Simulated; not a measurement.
# Ti4C2O6, RPBE: a self-consistent calculation at fixed positions

Program: an electronic-structure code (development build), plane waves with its own PAW datasets. The cell is a known structure type with other elements put in, at an estimated volume. It was generated, and needn't be a real material.

## Input

Lengths are in Å, energies in eV and positions fractional. Keys for the starting density, mixing and convergence are left out.

```yaml
crystal:
  lattice:
    - [4.3588733, 2.59286035, 0.0]
    - [4.3588733, -2.59286035, 0.0]
    - [2.71409457, 0.0, -5.86577243]
  atoms:
    - { symbol: Ti, position: [0.6449, 0.7481, 0.1656] }
    - { symbol: Ti, position: [0.2519, 0.3551, 0.3344] }
    - { symbol: Ti, position: [0.3551, 0.2519, 0.8344] }
    - { symbol: Ti, position: [0.7481, 0.6449, 0.6656] }
    - { symbol: C, position: [0.0657, 0.9343, 0.75] }
    - { symbol: C, position: [0.9343, 0.0657, 0.25] }
    - { symbol: O, position: [0.3213, 0.6787, 0.75] }
    - { symbol: O, position: [0.6787, 0.3213, 0.25] }
    - { symbol: O, position: [0.0824, 0.2094, 0.6873] }
    - { symbol: O, position: [0.7906, 0.9176, 0.8127] }
    - { symbol: O, position: [0.9176, 0.7906, 0.3127] }
    - { symbol: O, position: [0.2094, 0.0824, 0.1873] }
kpoints:
  mp_grid: { grid: [4, 4, 3], shift: [0.5, 0.5, 0.5] }
magnetization:
  spin_polarized: false
scf:
  occupations: { method: cold, width: 0.0751 }
  lower_state_search: "off"
hamiltonian:
  pseudopotentials: { kind: paw }
  xc: rpbe
basis:
  ecutwfc: 420
```

## Result

- Free energy: -13930.3025 eV per cell, -1160.8585 eV per atom (its zero depends on the PAW datasets)
- Energy extrapolated to zero smearing: -13930.3019 eV per cell
- Valence electrons: 92
- k-points at the start of the run: 16
- Spin: not polarised

Electrons near each atom are the smooth valence density's integral over a sphere (radii in Å: Ti 1.40, C 1.06, O 0.95). The spheres may overlap, only waves up to 11 Å⁻¹ are summed, and the values aren't ionic charges.

| Atom | Electrons |
|---|---|
| Ti 1 | 11.37 |
| Ti 2 | 11.37 |
| Ti 3 | 11.37 |
| Ti 4 | 11.37 |
| C 5 | 5.53 |
| C 6 | 5.53 |
| O 7 | 5.99 |
| O 8 | 5.99 |
| O 9 | 5.99 |
| O 10 | 5.99 |
| O 11 | 5.99 |
| O 12 | 5.99 |

Long-wave Fourier components of the smooth valence density, as its integral over the cell times exp(-iG·r), in electrons:

| h k l | d, Å | Re | Im |
|---|---|---|---|
| 0 1 0 | 4.337 | 0.69 | 0.00 |
| 1 0 0 | 4.337 | 0.69 | 0.00 |
| 1 1 0 | 3.956 | -17.2 | 0.00 |
| 0 1 1 | 3.949 | 4.09 | 0.00 |
| 1 0 1 | 3.949 | -4.09 | 0.00 |
| 0 1 -1 | 3.157 | 9.99 | 0.00 |
| 1 0 -1 | 3.157 | -9.99 | 0.00 |
| 1 1 2 | 3.046 | -26.8 | 0.00 |
| 0 0 2 | 2.933 | -38.9 | 0.00 |
| 0 1 2 | 2.740 | 10.4 | 0.00 |
| 1 0 2 | 2.740 | 10.4 | 0.00 |
| 1 -1 0 | 2.593 | 29.1 | 0.00 |
| 1 2 1 | 2.534 | -20.9 | 0.00 |
| 2 1 1 | 2.534 | 20.9 | 0.00 |

This state isn't known to be the ground state.
